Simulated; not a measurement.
# Si3Pt9Li3, RPBE: a self-consistent calculation at fixed positions

Program: an electronic-structure code (development build), plane waves with its own PAW datasets. The cell is a known structure type with other elements put in, then strained and with its atoms displaced. It was generated, and needn't be a real material.

## Input

Lengths are in Å, energies in eV and positions fractional. Keys for the starting density, mixing and convergence are left out.

```yaml
crystal:
  lattice:
    - [4.406017, 8.570706, 0.136366]
    - [-4.639236, 8.705356, -0.063382]
    - [0.059864, 0.012629, 2.835756]
  atoms:
    - { symbol: Si, position: [0.003316, 0.998762, 0.497592] }
    - { symbol: Si, position: [0.336314, 0.324433, 0.983087] }
    - { symbol: Si, position: [0.668266, 0.674712, 0.989434] }
    - { symbol: Pt, position: [0.51195, 0.320471, 0.507591] }
    - { symbol: Pt, position: [0.316717, 0.167262, 0.501983] }
    - { symbol: Pt, position: [0.154471, 0.522173, 0.511972] }
    - { symbol: Pt, position: [0.83357, 0.683046, 0.489097] }
    - { symbol: Pt, position: [0.474283, 0.842017, 0.490273] }
    - { symbol: Pt, position: [0.680828, 0.481863, 0.477064] }
    - { symbol: Li, position: [0.329416, 0.668706, 0.988657] }
    - { symbol: Li, position: [0.67371, 0.996617, 0.000675] }
    - { symbol: Li, position: [0.002557, 0.326528, 0.011936] }
    - { symbol: Pt, position: [0.819057, 0.185536, 0.010486] }
    - { symbol: Pt, position: [0.175085, 0.005897, 0.983977] }
    - { symbol: Pt, position: [0.00059, 0.821518, 0.990905] }
kpoints:
  mp_grid: { grid: [3, 3, 6], shift: [0.5, 0.0, 0.0] }
magnetization:
  spin_polarized: false
scf:
  occupations: { method: gaussian, width: 0.234 }
  lower_state_search: "off"
hamiltonian:
  pseudopotentials: { kind: paw }
  xc: rpbe
basis:
  ecutwfc: 420
```

## Result

- Free energy: -115368.8426 eV per cell, -7691.2562 eV per atom (its zero depends on the PAW datasets)
- Energy extrapolated to zero smearing: -115368.7780 eV per cell
- Valence electrons: 183
- k-points at the start of the run: 28
- Spin: not polarised

Electrons near each atom are the smooth valence density's integral over a sphere (radii in Å: Si 1.40, Pt 1.40, Li 1.40). The spheres may overlap, only waves up to 11 Å⁻¹ are summed, and the values aren't ionic charges.

| Atom | Electrons |
|---|---|
| Si 1 | 5.47 |
| Si 2 | 5.74 |
| Si 3 | 5.63 |
| Pt 4 | 17.37 |
| Pt 5 | 17.38 |
| Pt 6 | 17.39 |
| Pt 7 | 17.44 |
| Pt 8 | 17.46 |
| Pt 9 | 17.20 |
| Li 10 | 2.64 |
| Li 11 | 2.68 |
| Li 12 | 2.72 |
| Pt 13 | 17.41 |
| Pt 14 | 17.40 |
| Pt 15 | 17.30 |

Long-wave Fourier components of the smooth valence density, as its integral over the cell times exp(-iG·r), in electrons:

| h k l | d, Å | Re | Im |
|---|---|---|---|
| 1 1 0 | 8.635 | 0.43 | -0.60 |
| 0 1 0 | 8.102 | 1.28 | -0.83 |
| 1 0 0 | 7.914 | 2.27 | -0.69 |
| 1 2 0 | 4.920 | 14.0 | -38.5 |
| 2 1 0 | 4.793 | 14.6 | 37.4 |
| 1 -1 0 | 4.518 | 14.5 | -37.5 |
| 2 2 0 | 4.317 | -7.49 | -1.74 |
| 0 2 0 | 4.051 | -8.49 | 0.29 |
| 2 0 0 | 3.957 | -6.47 | 0.34 |
| 2 3 0 | 3.258 | 1.99 | -0.80 |
| 3 2 0 | 3.196 | 6.27 | 1.54 |
| 1 3 0 | 3.167 | 4.37 | -1.76 |
| 3 1 0 | 3.078 | 5.68 | 3.16 |
| 1 -2 0 | 2.982 | 5.20 | 0.15 |

This state isn't known to be the ground state.
